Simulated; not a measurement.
# Cd2Br6Cs2, a composed functional: a self-consistent calculation at fixed positions

Program: an electronic-structure code (development build), plane waves with its own PAW datasets. The cell is a known structure type with other elements put in, at an estimated volume. It was generated, and needn't be a real material.

## Input

Lengths are in Å, energies in eV and positions fractional. Keys for the starting density, mixing and convergence are left out.

```yaml
crystal:
  lattice:
    - [3.9273, 6.802282, 0.0]
    - [-3.9273, 6.802282, 0.0]
    - [0.0, 0.0, 6.721468]
  atoms:
    - { symbol: Cd, position: [0.0, 0.0, 0.0] }
    - { symbol: Cd, position: [0.0, 0.0, 0.5] }
    - { symbol: Br, position: [0.153, 0.153, 0.25] }
    - { symbol: Br, position: [0.847, 0.306, 0.75] }
    - { symbol: Br, position: [0.694, 0.153, 0.25] }
    - { symbol: Br, position: [0.847, 0.847, 0.75] }
    - { symbol: Br, position: [0.153, 0.694, 0.25] }
    - { symbol: Br, position: [0.306, 0.847, 0.75] }
    - { symbol: Cs, position: [0.3333, 0.3334, 0.75] }
    - { symbol: Cs, position: [0.6666, 0.6667, 0.25] }
kpoints:
  mp_grid: { grid: [2, 2, 2], shift: [0, 0, 0] }
magnetization:
  spin_polarized: false
scf:
  occupations: { method: cold, width: 0.0694 }
hamiltonian:
  pseudopotentials: { kind: paw }
  xc:
    exchange: pbe
    correlation: pbe
    exx: [{ coeff: 0.307, omega: 0.616 }, { coeff: 0.051 }]
basis:
  ecutwfc: 420
```

## Result

The hybrid ran on the mesh above. Its free energy and density were then corrected to a 3×3×3 mesh, by adding the change that a PBE run showed between the two meshes.

- Free energy: -44594.6495 eV per cell, -4459.4650 eV per atom (its zero depends on the PAW datasets)
- Valence electrons: 100
- k-points at the start of the run: 6
- Spin: not polarised

Electrons near each atom are the smooth valence density's integral over a sphere (radii in Å: Cd 1.40, Br 1.40, Cs 1.40). The spheres may overlap, only waves up to 11 Å⁻¹ are summed, and the values aren't ionic charges.

| Atom | Electrons |
|---|---|
| Cd 1 | 18.73 |
| Cd 2 | 18.73 |
| Br 3 | 6.15 |
| Br 4 | 6.15 |
| Br 5 | 6.15 |
| Br 6 | 6.15 |
| Br 7 | 6.15 |
| Br 8 | 6.15 |
| Cs 9 | 6.67 |
| Cs 10 | 6.67 |

Long-wave Fourier components of the smooth valence density, as its integral over the cell times exp(-iG·r), in electrons:

| h k l | d, Å | Re | Im |
|---|---|---|---|
| 0 1 0 | 6.802 | 39.0 | 0.00 |
| 1 0 0 | 6.802 | 39.0 | 0.00 |
| 1 1 0 | 6.802 | 39.0 | 0.00 |
| 0 1 1 | 4.781 | 2.53 | 0.00 |
| 0 1 -1 | 4.781 | -2.53 | 0.00 |
| 1 0 1 | 4.781 | 2.53 | 0.00 |
| 1 0 -1 | 4.781 | -2.53 | 0.00 |
| 1 1 1 | 4.781 | -2.53 | 0.00 |
| 1 1 -1 | 4.781 | 2.53 | 0.00 |
| 1 -1 0 | 3.927 | 32.1 | 0.01 |
| 1 2 0 | 3.927 | 32.1 | 0.00 |
| 2 1 0 | 3.927 | 32.1 | 0.00 |
| 0 2 0 | 3.401 | 14.9 | 0.00 |
| 2 0 0 | 3.401 | 14.9 | 0.00 |

This state isn't known to be the ground state.
